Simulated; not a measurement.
# Bi2Cd2Cl2S4, a composed functional: a self-consistent calculation at fixed positions

Program: an electronic-structure code (development build), plane waves with its own PAW datasets. The cell is a known structure type with other elements put in, at an estimated volume. It was generated, and needn't be a real material.

## Input

Lengths are in Å, energies in eV and positions fractional. Keys for the starting density, mixing and convergence are left out.

```yaml
crystal:
  lattice:
    - [0.0, 4.027487, 0.0]
    - [6.513546, -2.013743, 0.0]
    - [0.179661, 0.0, -9.619319]
  atoms:
    - { symbol: Bi, position: [0.28313, 0.56626, 0.30409] }
    - { symbol: Bi, position: [0.71687, 0.43374, 0.69591] }
    - { symbol: Cd, position: [0.0, 0.0, 0.5] }
    - { symbol: Cd, position: [0.0, 0.0, 0.0] }
    - { symbol: Cl, position: [0.63792, 0.27584, 0.0724] }
    - { symbol: Cl, position: [0.36208, 0.72416, 0.9276] }
    - { symbol: S, position: [0.9196, 0.8392, 0.2559] }
    - { symbol: S, position: [0.0804, 0.1608, 0.7441] }
    - { symbol: S, position: [0.3567, 0.7134, 0.5534] }
    - { symbol: S, position: [0.6433, 0.2866, 0.4466] }
kpoints:
  mp_grid: { grid: [3, 2, 1], shift: [0, 0, 0] }
magnetization:
  spin_polarized: false
scf:
  occupations: { method: fermi_dirac }
hamiltonian:
  pseudopotentials: { kind: paw }
  xc:
    exchange: pbe
    correlation: pbe
    exx: { coeff: 0.389, omega: 0.325 }
basis:
  ecutwfc: 420
```

## Result

The hybrid ran on the mesh above. Its free energy and density were then corrected to a 5×3×2 mesh, by adding the change that a PBE run showed between the two meshes.

- Free energy: -47104.0821 eV per cell, -4710.4082 eV per atom (its zero depends on the PAW datasets)
- Valence electrons: 108
- k-points at the start of the run: 4
- Spin: not polarised

Electrons near each atom are the smooth valence density's integral over a sphere (radii in Å: Bi 1.40, Cd 1.40, Cl 1.28, S 1.32). The spheres may overlap, only waves up to 11 Å⁻¹ are summed, and the values aren't ionic charges.

| Atom | Electrons |
|---|---|
| Bi 1 | 12.58 |
| Bi 2 | 12.58 |
| Cd 3 | 18.61 |
| Cd 4 | 18.46 |
| Cl 5 | 6.20 |
| Cl 6 | 6.20 |
| S 7 | 5.33 |
| S 8 | 5.33 |
| S 9 | 5.31 |
| S 10 | 5.31 |

Long-wave Fourier components of the smooth valence density, as its integral over the cell times exp(-iG·r), in electrons:

| h k l | d, Å | Re | Im |
|---|---|---|---|
| 0 0 1 | 9.619 | -8.26 | 0.00 |
| 0 1 0 | 6.512 | 14.1 | 0.00 |
| 0 1 1 | 5.440 | 16.2 | 0.00 |
| 0 1 -1 | 5.347 | -1.61 | 0.00 |
| 0 0 2 | 4.810 | 21.0 | 0.00 |
| 0 1 2 | 3.904 | 30.2 | 0.00 |
| 1 0 0 | 3.848 | 22.5 | 0.00 |
| 1 -1 0 | 3.848 | 22.5 | 0.00 |
| 0 1 -2 | 3.835 | 46.5 | 0.00 |
| 1 0 1 | 3.579 | -9.04 | 0.00 |
| 1 -1 -1 | 3.579 | -9.04 | 0.00 |
| 1 0 -1 | 3.566 | 8.79 | 0.00 |
| 1 -1 1 | 3.566 | 8.79 | 0.00 |
| 0 2 0 | 3.256 | 24.2 | 0.00 |

This state isn't known to be the ground state.
